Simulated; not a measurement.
# TiO3Yb, a composed functional: a self-consistent calculation at fixed positions

Program: an electronic-structure code (development build), plane waves with its own PAW datasets. The cell is a known structure type with other elements put in, at an estimated volume. It was generated, and needn't be a real material.

## Input

Lengths are in Å, energies in eV and positions fractional. Keys for the starting density, mixing and convergence are left out.

```yaml
crystal:
  lattice:
    - [3.702096, 0.0, 0.0]
    - [0.0, 3.702096, 0.0]
    - [0.0, 0.0, 3.702096]
  atoms:
    - { symbol: Ti, position: [0.5, 0.5, 0.5], spin: 1.0 }
    - { symbol: O, position: [0.5, 0.5, 0.0], spin: 0.0 }
    - { symbol: O, position: [0.0, 0.5, 0.5], spin: 0.0 }
    - { symbol: O, position: [0.5, 0.0, 0.5], spin: 0.0 }
    - { symbol: Yb, position: [0.0, 0.0, 0.0], spin: 1.0 }
kpoints:
  mp_grid: { grid: [5, 5, 5], shift: [0, 0, 0] }
magnetization:
  spin_polarized: true
scf:
  occupations: { method: fermi_dirac, width: 0.0168 }
hamiltonian:
  pseudopotentials: { kind: paw }
  xc: { preset: r2scan0, exx: 0.123 }
basis:
  ecutwfc: 500
```

## Result

- Free energy: -18020.5043 eV per cell, -3604.1009 eV per atom (its zero depends on the PAW datasets)
- Energy extrapolated to zero smearing: -18020.5043 eV per cell
- Valence electrons: 54
- k-points at the start of the run: 10
- Spin: collinear, with every site's spin moment under 0.01 μB

Electrons near each atom are the smooth valence density's integral over a sphere (radii in Å: Ti 1.40, O 0.95, Yb 1.40). The spheres may overlap, only waves up to 11 Å⁻¹ are summed, and the values aren't ionic charges.

| Atom | Electrons |
|---|---|
| Ti 1 | 13.23 |
| O 2 | 5.91 |
| O 3 | 5.91 |
| O 4 | 5.91 |
| Yb 5 | 22.12 |

Long-wave Fourier components of the smooth valence density, as the integral over the cell of the density times exp(-iG·r), in electrons:

| h k l | d, Å | Re | Im |
|---|---|---|---|
| 0 0 1 | 3.702 | 5.05 | 0.00 |
| 0 1 0 | 3.702 | 5.05 | 0.00 |
| 1 0 0 | 3.702 | 5.05 | 0.00 |
| 0 1 1 | 2.618 | 17.4 | 0.00 |
| 0 1 -1 | 2.618 | 17.4 | 0.00 |
| 1 0 1 | 2.618 | 17.4 | 0.00 |
| 1 0 -1 | 2.618 | 17.4 | 0.00 |
| 1 1 0 | 2.618 | 17.4 | 0.00 |
| 1 -1 0 | 2.618 | 17.4 | 0.00 |
| 1 1 1 | 2.137 | 17.8 | 0.00 |
| 1 1 -1 | 2.137 | 17.8 | 0.00 |
| 1 -1 1 | 2.137 | 17.8 | 0.00 |
| 1 -1 -1 | 2.137 | 17.8 | 0.00 |
| 0 0 2 | 1.851 | 23.5 | 0.00 |

This state isn't known to be the ground state. A hybrid can settle in a wrong state on a partly filled d or f shell, so these values are doubtful.
